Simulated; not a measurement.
# MgMnF5, r2SCAN +U: a self-consistent calculation at fixed positions

Program: an electronic-structure code (development build), plane waves with its own PAW datasets. The cell is a known structure type with other elements put in, at an estimated volume. It was generated, and needn't be a real material.

## Input

Lengths are in Å, energies in eV and positions fractional. Keys for the starting density, mixing and convergence are left out.

```yaml
crystal:
  lattice:
    - [0.0, 0.0, 3.51225687]
    - [3.60246724, -3.03493545, 1.75612843]
    - [3.60246724, 3.03493545, -1.75612843]
  atoms:
    - { symbol: Mg, position: [0.0, 0.0, 0.0] }
    - { symbol: Mn, position: [0.0, 0.5, 0.5] }
    - { symbol: F, position: [0.0, 0.74, 0.74] }
    - { symbol: F, position: [0.0, 0.26, 0.26] }
    - { symbol: F, position: [0.5, 0.5, 0.5] }
    - { symbol: F, position: [0.71, 0.79, 0.21] }
    - { symbol: F, position: [0.29, 0.21, 0.79] }
kpoints:
  mp_grid: { grid: [6, 4, 4], shift: [0.0, 0.0, 0.0] }
magnetization:
  spin_polarized: true
scf:
  occupations: { method: fermi_dirac }
hamiltonian:
  pseudopotentials: { kind: paw }
  xc: r2scan
  hubbard:
    projectors: all-electron-ortho-atomic
    sites: [{ species: Mn, l: d, u_eff: 4.72 }]
basis:
  ecutwfc: 500
```

## Result

- Free energy: -9882.8831 eV per cell, -1411.8404 eV per atom (its zero depends on the PAW datasets)
- Energy extrapolated to zero smearing: -9882.8828 eV per cell
- Valence electrons: 60
- k-points at the start of the run: 34
- Spin: collinear
- Total spin moment of the cell: about 4.0 μB

Electrons near each atom are the smooth valence density's integral over a sphere (radii in Å: Mg 1.40, Mn 1.40, F 0.96). The spheres may overlap, only waves up to 11 Å⁻¹ are summed, and the values aren't ionic charges. The spin moments are the program's own, from other spheres that don't overlap.

| Atom | Electrons | Spin moment, μB |
|---|---|---|
| Mg 1 | 9.58 | 0.00 |
| Mn 2 | 17.68 | 3.14 |
| F 3 | 6.88 | 0.01 |
| F 4 | 6.88 | 0.01 |
| F 5 | 6.97 | 0.09 |
| F 6 | 6.87 | 0.05 |
| F 7 | 6.87 | 0.05 |

Eigenvalues of the Hubbard occupation matrices (spin up; spin down):

- Mn 2 3d: 0.31 0.98 0.99 0.99 0.99; 0.07 0.08 0.08 0.17 0.20

Long-wave Fourier components of the smooth valence density, as its integral over the cell times exp(-iG·r), in electrons:

| h k l | d, Å | Re | Im |
|---|---|---|---|
| 0 0 1 | 4.642 | -8.10 | 0.00 |
| 0 1 0 | 4.642 | -8.10 | 0.00 |
| 0 1 1 | 3.603 | 24.7 | 0.00 |
| 1 0 -1 | 3.157 | -9.69 | 0.00 |
| 1 1 0 | 3.157 | -9.69 | 0.00 |
| 1 0 0 | 3.040 | 20.0 | 0.00 |
| 1 1 -1 | 3.040 | 20.0 | 0.00 |
| 0 1 -1 | 3.035 | 24.2 | 0.00 |
| 1 0 -2 | 2.323 | -1.37 | 0.00 |
| 1 1 1 | 2.323 | -1.37 | 0.00 |
| 1 2 0 | 2.323 | -1.37 | 0.00 |
| 1 -1 -1 | 2.323 | -1.37 | 0.00 |
| 0 0 2 | 2.321 | 2.14 | 0.00 |
| 0 2 0 | 2.321 | 2.14 | 0.00 |

This state isn't known to be the ground state.
